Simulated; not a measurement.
# NiZn7F16, PBEsol +U: a self-consistent calculation at fixed positions

Program: an electronic-structure code (development build), plane waves with its own PAW datasets. The cell is a crystal's, with a point defect. It was generated, and needn't be a real material.

## Input

Lengths are in Å, energies in eV and positions fractional. Keys for the starting density, mixing and convergence are left out.

```yaml
crystal:
  lattice:
    - [4.75659864, 4.75659864, 0.0]
    - [-4.75659864, 4.75659864, 0.0]
    - [0.0, 0.0, 6.2787102]
  atoms:
    - { symbol: Ni, position: [0.0, 0.0, 0.0], spin: 2.0 }
    - { symbol: Zn, position: [0.0, 0.0, 0.5] }
    - { symbol: Zn, position: [0.5, 0.5, 0.0] }
    - { symbol: Zn, position: [0.5, 0.5, 0.5] }
    - { symbol: Zn, position: [0.5, 0.0, 0.25] }
    - { symbol: Zn, position: [0.5, 0.0, 0.75] }
    - { symbol: Zn, position: [0.0, 0.5, 0.25] }
    - { symbol: Zn, position: [0.0, 0.5, 0.75] }
    - { symbol: F, position: [0.311730793, 0.0, 0.0] }
    - { symbol: F, position: [0.304, 0.0, 0.5] }
    - { symbol: F, position: [0.804, 0.5, 0.0] }
    - { symbol: F, position: [0.804, 0.5, 0.5] }
    - { symbol: F, position: [0.688269207, 0.0, 0.0] }
    - { symbol: F, position: [0.696, 0.0, 0.5] }
    - { symbol: F, position: [0.196, 0.5, 0.0] }
    - { symbol: F, position: [0.196, 0.5, 0.5] }
    - { symbol: F, position: [0.5, 0.696, 0.25] }
    - { symbol: F, position: [0.5, 0.696, 0.75] }
    - { symbol: F, position: [0.0, 0.200972236, 0.256342138] }
    - { symbol: F, position: [0.0, 0.200972236, 0.743657862] }
    - { symbol: F, position: [0.5, 0.304, 0.25] }
    - { symbol: F, position: [0.5, 0.304, 0.75] }
    - { symbol: F, position: [0.0, 0.799027764, 0.256342138] }
    - { symbol: F, position: [0.0, 0.799027764, 0.743657862] }
kpoints:
  mp_grid: { grid: [3, 3, 3], shift: [0.5, 0.5, 0.5] }
magnetization:
  spin_polarized: true
scf:
  occupations: { method: fermi_dirac }
hamiltonian:
  pseudopotentials: { kind: paw }
  xc: pbesol
  hubbard:
    projectors: all-electron-ortho-atomic
    sites: [{ species: Ni, l: d, u_eff: 6.04 }]
basis:
  ecutwfc: 420
```

## Result

- Free energy: -41585.7297 eV per cell, -1732.7387 eV per atom (its zero depends on the PAW datasets)
- Energy extrapolated to zero smearing: -41585.7297 eV per cell
- Valence electrons: 214
- k-points at the start of the run: 8
- Spin: collinear

Electrons near each atom are the smooth valence density's integral over a sphere (radii in Å: Ni 1.38, Zn 1.40, F 0.96). The spheres may overlap, only waves up to 11 Å⁻¹ are summed, and the values aren't ionic charges. The spin moments are the program's own, from other spheres that don't overlap.

| Atom | Electrons | Spin moment, μB |
|---|---|---|
| Ni 1 | 17.13 | 1.77 |
| Zn 2 | 11.55 | 0.00 |
| Zn 3 | 11.52 | 0.00 |
| Zn 4 | 11.52 | 0.00 |
| Zn 5 | 11.58 | 0.00 |
| Zn 6 | 11.58 | 0.00 |
| Zn 7 | 11.58 | 0.00 |
| Zn 8 | 11.58 | 0.00 |
| F 9 | 6.72 | 0.02 |
| F 10 | 6.72 | 0.00 |
| F 11 | 6.72 | 0.00 |
| F 12 | 6.72 | 0.00 |
| F 13 | 6.72 | 0.02 |
| F 14 | 6.72 | 0.00 |
| F 15 | 6.72 | 0.00 |
| F 16 | 6.72 | 0.00 |
| F 17 | 6.72 | 0.00 |
| F 18 | 6.72 | 0.00 |
| F 19 | 6.72 | 0.02 |
| F 20 | 6.72 | 0.02 |
| F 21 | 6.72 | 0.00 |
| F 22 | 6.72 | 0.00 |
| F 23 | 6.72 | 0.02 |
| F 24 | 6.72 | 0.02 |

Eigenvalues of the Hubbard occupation matrices (spin up; spin down):

- Ni 1 3d: 1.00 1.00 1.00 1.00 1.00; 0.09 0.09 1.00 1.00 1.00

Long-wave Fourier components of the smooth valence density, as its integral over the cell times exp(-iG·r), in electrons:

| h k l | d, Å | Re | Im |
|---|---|---|---|
| 0 1 0 | 6.727 | 4.94 | 0.00 |
| 1 0 0 | 6.727 | 5.14 | 0.00 |
| 0 0 1 | 6.279 | 4.66 | 0.00 |
| 1 1 0 | 4.757 | 4.21 | 0.00 |
| 1 -1 0 | 4.757 | 4.21 | 0.00 |
| 0 1 1 | 4.590 | 5.22 | 0.00 |
| 0 1 -1 | 4.590 | 5.22 | 0.00 |
| 1 0 1 | 4.590 | 3.94 | 0.00 |
| 1 0 -1 | 4.590 | 3.94 | 0.00 |
| 1 1 1 | 3.791 | 4.49 | 0.00 |
| 1 1 -1 | 3.791 | 4.49 | 0.00 |
| 1 -1 1 | 3.791 | 4.49 | 0.00 |
| 1 -1 -1 | 3.791 | 4.49 | 0.00 |
| 0 2 0 | 3.363 | 84.9 | 0.00 |

This state isn't known to be the ground state.
